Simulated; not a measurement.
# S8Ge4Ba2, PBE: a self-consistent calculation at fixed positions

Program: an electronic-structure code (development build), plane waves with its own PAW datasets. The cell is disordered. It was generated, and needn't be a real material.

## Input

Lengths are in Å, energies in eV and positions fractional. Keys for the starting density, mixing and convergence are left out.

```yaml
crystal:
  lattice:
    - [7.921616, 0.090772, 0.574032]
    - [-0.076745, 6.946659, -0.007577]
    - [-0.385166, -0.004054, 6.467664]
  atoms:
    - { symbol: S, position: [0.17435, 0.823347, 0.985781] }
    - { symbol: S, position: [0.342284, 0.438769, 0.587429] }
    - { symbol: Ge, position: [0.787984, 0.629723, 0.263487] }
    - { symbol: Ge, position: [0.535889, 0.19119, 0.91221] }
    - { symbol: Ge, position: [0.447416, 0.716849, 0.322524] }
    - { symbol: Ge, position: [0.963406, 0.023155, 0.701393] }
    - { symbol: S, position: [0.169632, 0.46026, 0.252556] }
    - { symbol: S, position: [0.200034, 0.242033, 0.88621] }
    - { symbol: Ba, position: [0.885388, 0.110233, 0.204328] }
    - { symbol: Ba, position: [0.867652, 0.526604, 0.760868] }
    - { symbol: S, position: [0.549556, 0.163876, 0.499396] }
    - { symbol: S, position: [0.380957, 0.893096, 0.683389] }
    - { symbol: S, position: [0.328887, 0.070765, 0.222555] }
    - { symbol: S, position: [0.389877, 0.540569, 0.963433] }
kpoints:
  mp_grid: { grid: [3, 3, 3], shift: [0.5, 0.5, 0.5] }
magnetization:
  spin_polarized: false
scf:
  occupations: { method: cold, width: 0.0426 }
  lower_state_search: "off"
hamiltonian:
  pseudopotentials: { kind: paw }
  xc: pbe
basis:
  ecutwfc: 420
```

## Result

- Free energy: -36291.8328 eV per cell, -2592.2738 eV per atom (its zero depends on the PAW datasets)
- Energy extrapolated to zero smearing: -36291.8321 eV per cell
- Valence electrons: 124
- k-points at the start of the run: 14
- Spin: not polarised

Electrons near each atom are the smooth valence density's integral over a sphere (radii in Å: S 1.32, Ge 1.40, Ba 1.40). The spheres may overlap, only waves up to 11 Å⁻¹ are summed, and the values aren't ionic charges.

| Atom | Electrons |
|---|---|
| S 1 | 5.07 |
| S 2 | 5.07 |
| Ge 3 | 12.58 |
| Ge 4 | 12.54 |
| Ge 5 | 12.53 |
| Ge 6 | 12.54 |
| S 7 | 5.04 |
| S 8 | 5.15 |
| Ba 9 | 7.36 |
| Ba 10 | 7.33 |
| S 11 | 5.10 |
| S 12 | 5.04 |
| S 13 | 5.06 |
| S 14 | 5.14 |

Long-wave Fourier components of the smooth valence density, as its integral over the cell times exp(-iG·r), in electrons:

| h k l | d, Å | Re | Im |
|---|---|---|---|
| 1 0 0 | 7.942 | -9.28 | -3.06 |
| 0 1 0 | 6.947 | 3.35 | -1.39 |
| 0 0 1 | 6.479 | 6.02 | -3.01 |
| 1 1 0 | 5.230 | 4.12 | -1.91 |
| 1 -1 0 | 5.228 | 5.86 | -2.39 |
| 1 0 1 | 5.052 | 4.29 | 4.15 |
| 1 0 -1 | 4.989 | -4.30 | -11.6 |
| 0 1 -1 | 4.740 | -17.8 | -24.1 |
| 0 1 1 | 4.736 | 20.4 | 3.59 |
| 1 -1 1 | 4.087 | 4.89 | -11.0 |
| 1 1 1 | 4.085 | -15.4 | 17.8 |
| 1 1 -1 | 4.054 | 13.9 | -1.10 |
| 1 -1 -1 | 4.050 | -12.5 | -11.2 |
| 2 0 0 | 3.971 | 12.2 | 25.2 |

This state isn't known to be the ground state.
